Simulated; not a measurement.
# ErV2O8K3, BLYP +U: a self-consistent calculation at fixed positions

Program: an electronic-structure code (development build), plane waves with its own PAW datasets. The cell is strained, with displaced atoms. It was generated, and needn't be a real material.

## Input

Lengths are in Å, energies in eV and positions fractional. Keys for the starting density, mixing and convergence are left out.

```yaml
crystal:
  lattice:
    - [5.92867298, 0.02986877, -0.01687454]
    - [-2.93846936, 5.04739439, 0.03557174]
    - [-0.02182141, 0.04051739, 7.82734345]
  atoms:
    - { symbol: Er, position: [0.99472476, 0.9795247, 0.51341434] }
    - { symbol: V, position: [0.67430888, 0.326356, 0.76417322] }
    - { symbol: V, position: [0.34402288, 0.67297316, 0.2506385] }
    - { symbol: O, position: [0.66195095, 0.32988188, 0.96370102] }
    - { symbol: O, position: [0.32498889, 0.65189708, 0.04183728] }
    - { symbol: O, position: [0.32261415, 0.15908028, 0.65818749] }
    - { symbol: O, position: [0.80372142, 0.16254146, 0.66905479] }
    - { symbol: O, position: [0.80099705, 0.64846118, 0.67982459] }
    - { symbol: O, position: [0.17569739, 0.35186946, 0.3120758] }
    - { symbol: O, position: [0.18161089, 0.84303197, 0.32534666] }
    - { symbol: O, position: [0.6595752, 0.80782948, 0.34356416] }
    - { symbol: K, position: [0.67672769, 0.35257303, 0.28393179] }
    - { symbol: K, position: [0.33699554, 0.67227457, 0.69289403] }
    - { symbol: K, position: [0.00892241, 0.999425, 0.00443902] }
kpoints:
  mp_grid: { grid: [4, 4, 3], shift: [0.5, 0.0, 0.5] }
magnetization:
  spin_polarized: false
scf:
  occupations: { method: fermi_dirac, width: 0.0176 }
hamiltonian:
  pseudopotentials: { kind: paw }
  xc: blyp
  hubbard:
    projectors: all-electron-ortho-atomic
    sites:
      - { species: Er, l: f, u_eff: 6.84 }
      - { species: V, l: d, u_eff: 4.35 }
basis:
  ecutwfc: 420
```

## Result

- Free energy: -27134.9782 eV per cell, -1938.2127 eV per atom (its zero depends on the PAW datasets)
- Energy extrapolated to zero smearing: -27134.9686 eV per cell
- Valence electrons: 123
- k-points at the start of the run: 24
- Spin: not polarised

Electrons near each atom are the smooth valence density's integral over a sphere (radii in Å: Er 1.40, V 1.40, O 0.95, K 1.40). The spheres may overlap, only waves up to 11 Å⁻¹ are summed, and the values aren't ionic charges.

| Atom | Electrons |
|---|---|
| Er 1 | 20.28 |
| V 2 | 14.74 |
| V 3 | 14.66 |
| O 4 | 5.83 |
| O 5 | 5.73 |
| O 6 | 5.68 |
| O 7 | 5.77 |
| O 8 | 5.75 |
| O 9 | 5.73 |
| O 10 | 5.70 |
| O 11 | 5.73 |
| K 12 | 7.86 |
| K 13 | 7.85 |
| K 14 | 7.79 |

Eigenvalues of the Hubbard occupation matrices (for one spin):

- Er 1 4f: 0.02 0.61 1.00 1.00 1.00 1.00 1.00
- V 2 3d: 0.26 0.29 0.34 0.36 0.39
- V 3 3d: 0.28 0.29 0.34 0.35 0.38

Long-wave Fourier components of the smooth valence density, as its integral over the cell times exp(-iG·r), in electrons:

| h k l | d, Å | Re | Im |
|---|---|---|---|
| 0 0 1 | 7.827 | -21.1 | 0.66 |
| 1 0 0 | 5.139 | 5.35 | 0.99 |
| 1 -1 0 | 5.093 | 7.59 | -1.95 |
| 0 1 0 | 5.062 | 6.37 | 3.09 |
| 1 0 1 | 4.296 | -33.4 | 1.12 |
| 1 0 -1 | 4.295 | 3.33 | -1.25 |
| 1 -1 -1 | 4.289 | -33.4 | 0.17 |
| 0 1 1 | 4.271 | -0.28 | -1.31 |
| 1 -1 1 | 4.249 | -0.55 | 0.05 |
| 0 1 -1 | 4.230 | -34.4 | -7.78 |
| 0 0 2 | 3.913 | -14.3 | -3.72 |
| 1 -1 -2 | 3.119 | 23.4 | 1.05 |
| 1 0 2 | 3.114 | 21.7 | -3.16 |
| 1 0 -2 | 3.113 | 29.5 | 1.90 |

This state isn't known to be the ground state.
